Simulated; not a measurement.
# KTl, a composed functional: a self-consistent calculation at fixed positions

Program: an electronic-structure code (development build), plane waves with its own PAW datasets. The cell is a known structure type with other elements put in, at an estimated volume. It was generated, and needn't be a real material.

## Input

Lengths are in Å, energies in eV and positions fractional. Keys for the starting density, mixing and convergence are left out.

```yaml
crystal:
  lattice:
    - [0.0, 3.301164, 3.301164]
    - [3.301164, 0.0, 3.301164]
    - [3.301164, 3.301164, 0.0]
  atoms:
    - { symbol: K, position: [0.0, 0.0, 0.0] }
    - { symbol: Tl, position: [0.5, 0.5, 0.5] }
kpoints:
  mp_grid: { grid: [3, 3, 3], shift: [0, 0, 0] }
magnetization:
  spin_polarized: false
scf:
  occupations: { method: fermi_dirac }
hamiltonian:
  pseudopotentials: { kind: paw }
  xc:
    exchange: pbe
    correlation: pbe
    exx: { coeff: 0.453, omega: 0.274 }
basis:
  ecutwfc: 420
```

## Result

The hybrid ran on the mesh above. Its free energy and density were then corrected to a 5×5×5 mesh, by adding the change that a PBE run showed between the two meshes.

- Free energy: -12989.0967 eV per cell, -6494.5484 eV per atom (its zero depends on the PAW datasets)
- Valence electrons: 22
- k-points at the start of the run: 4
- Spin: not polarised

Electrons near each atom are the smooth valence density's integral over a sphere (radii in Å: K 1.40, Tl 1.40). The spheres may overlap, only waves up to 11 Å⁻¹ are summed, and the values aren't ionic charges.

| Atom | Electrons |
|---|---|
| K 1 | 7.90 |
| Tl 2 | 11.26 |

Long-wave Fourier components of the smooth valence density, as the integral over the cell of the density times exp(-iG·r), in electrons:

| h k l | d, Å | Re | Im |
|---|---|---|---|
| 0 0 1 | 3.812 | -2.54 | 0.00 |
| 0 1 0 | 3.812 | -2.54 | 0.00 |
| 1 0 0 | 3.812 | -2.54 | 0.00 |
| 1 1 1 | 3.812 | -2.54 | 0.00 |
| 0 1 1 | 3.301 | 13.0 | 0.00 |
| 1 0 1 | 3.301 | 13.0 | 0.00 |
| 1 1 0 | 3.301 | 13.0 | 0.00 |
| 1 2 1 | 2.334 | 8.83 | 0.00 |
| 2 1 1 | 2.334 | 8.83 | 0.00 |
| 0 1 -1 | 2.334 | 8.83 | 0.00 |
| 1 0 -1 | 2.334 | 8.83 | 0.00 |
| 1 1 2 | 2.334 | 8.83 | 0.00 |
| 1 -1 0 | 2.334 | 8.83 | 0.00 |
| 0 1 2 | 1.991 | -0.88 | 0.00 |

This state isn't known to be the ground state.
